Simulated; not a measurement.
# Ca2Se2, PBE with spin-orbit coupling: a self-consistent calculation at fixed positions

Program: an electronic-structure code (development build), plane waves with its own PAW datasets. The cell is a crystal's, with a point defect. It was generated, and needn't be a real material.

## Input

Lengths are in Å, energies in eV and positions fractional. Keys for the starting density, mixing and convergence are left out.

```yaml
crystal:
  lattice:
    - [-2.982419, -0.006528, 2.982518]
    - [3.004623, -0.003693, 3.004722]
    - [0.002835, 5.98756, -0.010221]
  atoms:
    - { symbol: Ca, position: [0.000438, 0.00959, 0.025027] }
    - { symbol: Se, position: [0.469885, 0.507458, 0.499498] }
    - { symbol: Ca, position: [0.990745, 0.935574, 0.482152] }
    - { symbol: Se, position: [0.531452, 0.512749, 0.000422] }
kpoints:
  mp_grid: { grid: [4, 4, 3], shift: [0.5, 0.0, 0.0] }
magnetization:
  noncollinear: true
  spin_orbit: true
scf:
  occupations: { method: fermi_dirac }
hamiltonian:
  pseudopotentials: { kind: paw_fr }
  xc: pbe
basis:
  ecutwfc: 420
```

## Result

- Free energy: -14575.5672 eV per cell, -3643.8918 eV per atom (its zero depends on the PAW datasets)
- Energy extrapolated to zero smearing: -14575.5422 eV per cell
- Valence electrons: 52
- k-points at the start of the run: 24
- Spin: spinor wavefunctions, with every site's spin moment under 0.01 μB

Electrons near each atom are the smooth valence density's integral over a sphere (radii in Å: Ca 1.40, Se 1.40). The spheres may overlap, only waves up to 11 Å⁻¹ are summed, and the values aren't ionic charges.

| Atom | Electrons |
|---|---|
| Ca 1 | 8.50 |
| Se 2 | 15.03 |
| Ca 3 | 8.55 |
| Se 4 | 15.00 |

Long-wave Fourier components of the smooth valence density, as its integral over the cell times exp(-iG·r), in electrons:

| h k l | d, Å | Re | Im |
|---|---|---|---|
| 0 0 1 | 5.987 | -0.06 | -2.28 |
| 0 1 0 | 4.249 | -12.6 | 4.08 |
| 1 0 0 | 4.218 | -11.5 | 0.51 |
| 0 1 -1 | 3.468 | 0.25 | -0.90 |
| 0 1 1 | 3.462 | 0.70 | -4.00 |
| 1 0 -1 | 3.453 | -0.04 | 5.84 |
| 1 0 1 | 3.443 | 0.04 | 2.62 |
| 0 0 2 | 2.994 | 32.8 | -0.47 |
| 1 1 0 | 2.994 | 31.8 | 0.71 |
| 1 -1 0 | 2.994 | 32.1 | -0.31 |
| 1 1 -1 | 2.681 | -0.01 | -5.36 |
| 1 -1 -1 | 2.679 | 0.62 | -0.12 |
| 1 -1 1 | 2.676 | 0.33 | -2.95 |
| 1 1 1 | 2.674 | 0.39 | -8.12 |

This state isn't known to be the ground state.
